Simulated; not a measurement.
# B2LaAl2, r2SCAN: a self-consistent calculation at fixed positions

Program: an electronic-structure code (development build), plane waves with its own PAW datasets. The cell is a known structure type with other elements put in, then strained and with its atoms displaced. It was generated, and needn't be a real material.

## Input

Lengths are in Å, energies in eV and positions fractional. Keys for the starting density, mixing and convergence are left out.

```yaml
crystal:
  lattice:
    - [-0.01253, 3.921606, -0.125385]
    - [4.05914, -0.01253, 0.007619]
    - [2.013496, 2.115958, -5.150858]
  atoms:
    - { symbol: B, position: [0.317703, 0.457882, 0.22478] }
    - { symbol: B, position: [0.590202, 0.584273, 0.767617] }
    - { symbol: La, position: [0.010715, 0.025384, 0.980787] }
    - { symbol: Al, position: [0.738619, 0.236182, 0.536249] }
    - { symbol: Al, position: [0.365308, 0.793859, 0.513188] }
kpoints:
  mp_grid: { grid: [5, 5, 4], shift: [0.5, 0.0, 0.5] }
magnetization:
  spin_polarized: false
scf:
  occupations: { method: fermi_dirac }
  lower_state_search: "off"
hamiltonian:
  pseudopotentials: { kind: paw }
  xc: r2scan
basis:
  ecutwfc: 500
```

## Result

- Free energy: -7657.4437 eV per cell, -1531.4887 eV per atom (its zero depends on the PAW datasets)
- Energy extrapolated to zero smearing: -7657.4121 eV per cell
- Valence electrons: 23
- k-points at the start of the run: 50
- Spin: not polarised

Electrons near each atom are the smooth valence density's integral over a sphere (radii in Å: B 1.15, La 1.40, Al 1.40). The spheres may overlap, only waves up to 11 Å⁻¹ are summed, and the values aren't ionic charges.

| Atom | Electrons |
|---|---|
| B 1 | 2.43 |
| B 2 | 2.71 |
| La 3 | 8.32 |
| Al 4 | 2.41 |
| Al 5 | 2.44 |

Long-wave Fourier components of the smooth valence density, as its integral over the cell times exp(-iG·r), in electrons:

| h k l | d, Å | Re | Im |
|---|---|---|---|
| 0 0 1 | 5.084 | 4.61 | 1.45 |
| 0 1 0 | 3.774 | 2.46 | -0.45 |
| 0 1 1 | 3.765 | 3.47 | 0.02 |
| 1 0 1 | 3.735 | 3.20 | -1.04 |
| 1 0 0 | 3.579 | 2.27 | -0.76 |
| 1 -1 0 | 2.827 | 4.82 | 1.45 |
| 1 1 1 | 2.809 | 5.35 | 0.48 |
| 1 0 2 | 2.647 | 3.91 | 1.03 |
| 0 1 -1 | 2.606 | 3.34 | -0.86 |
| 0 1 2 | 2.597 | 4.75 | 0.03 |
| 0 0 2 | 2.542 | 1.01 | 0.48 |
| 1 -1 1 | 2.523 | 3.99 | 1.01 |
| 1 1 2 | 2.505 | 2.70 | -0.10 |
| 1 0 -1 | 2.486 | 3.97 | -0.09 |

This state isn't known to be the ground state.
